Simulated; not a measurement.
# Ru2Sb4, revPBE: a self-consistent calculation at fixed positions

Program: an electronic-structure code (development build), plane waves with its own PAW datasets. The cell is a known structure type with other elements put in, at an estimated volume. It was generated, and needn't be a real material.

## Input

Lengths are in Å, energies in eV and positions fractional. Keys for the starting density, mixing and convergence are left out.

```yaml
crystal:
  lattice:
    - [5.700965, 0.0, 0.0]
    - [0.0, 6.596141, 0.0]
    - [0.0, 0.0, 3.261414]
  atoms:
    - { symbol: Ru, position: [0.0, 0.0, 0.0] }
    - { symbol: Ru, position: [0.5, 0.5, 0.5] }
    - { symbol: Sb, position: [0.1634, 0.3723, 0.0] }
    - { symbol: Sb, position: [0.8366, 0.6277, 0.0] }
    - { symbol: Sb, position: [0.6634, 0.1277, 0.5] }
    - { symbol: Sb, position: [0.3366, 0.8723, 0.5] }
kpoints:
  mp_grid: { grid: [3, 3, 6], shift: [0.5, 0.5, 0.5] }
magnetization:
  spin_polarized: false
scf:
  occupations: { method: fermi_dirac, width: 0.0465 }
  lower_state_search: "off"
hamiltonian:
  pseudopotentials: { kind: paw }
  xc: revpbe
basis:
  ecutwfc: 420
```

## Result

- Free energy: -37730.2905 eV per cell, -6288.3818 eV per atom (its zero depends on the PAW datasets)
- Energy extrapolated to zero smearing: -37730.2898 eV per cell
- Valence electrons: 92
- k-points at the start of the run: 12
- Spin: not polarised

Electrons near each atom are the smooth valence density's integral over a sphere (radii in Å: Ru 1.40, Sb 1.40). The spheres may overlap, only waves up to 11 Å⁻¹ are summed, and the values aren't ionic charges.

| Atom | Electrons |
|---|---|
| Ru 1 | 15.32 |
| Ru 2 | 15.32 |
| Sb 3 | 13.37 |
| Sb 4 | 13.37 |
| Sb 5 | 13.37 |
| Sb 6 | 13.37 |

Long-wave Fourier components of the smooth valence density, as its integral over the cell times exp(-iG·r), in electrons:

| h k l | d, Å | Re | Im |
|---|---|---|---|
| 1 1 0 | 4.313 | 8.68 | 0.00 |
| 1 -1 0 | 4.313 | 8.68 | 0.00 |
| 0 2 0 | 3.298 | 19.6 | 0.00 |
| 0 1 1 | 2.924 | -5.22 | 0.00 |
| 0 1 -1 | 2.924 | -5.22 | 0.00 |
| 1 2 0 | 2.855 | 28.9 | 0.00 |
| 1 -2 0 | 2.855 | -28.9 | 0.00 |
| 2 0 0 | 2.850 | 2.62 | 0.00 |
| 1 0 1 | 2.831 | 36.0 | 0.00 |
| 1 0 -1 | 2.831 | 36.0 | 0.00 |
| 2 1 0 | 2.617 | -20.0 | 0.00 |
| 2 -1 0 | 2.617 | 20.0 | 0.00 |
| 1 1 1 | 2.601 | -19.2 | 0.00 |
| 1 1 -1 | 2.601 | -19.2 | 0.00 |

This state isn't known to be the ground state.
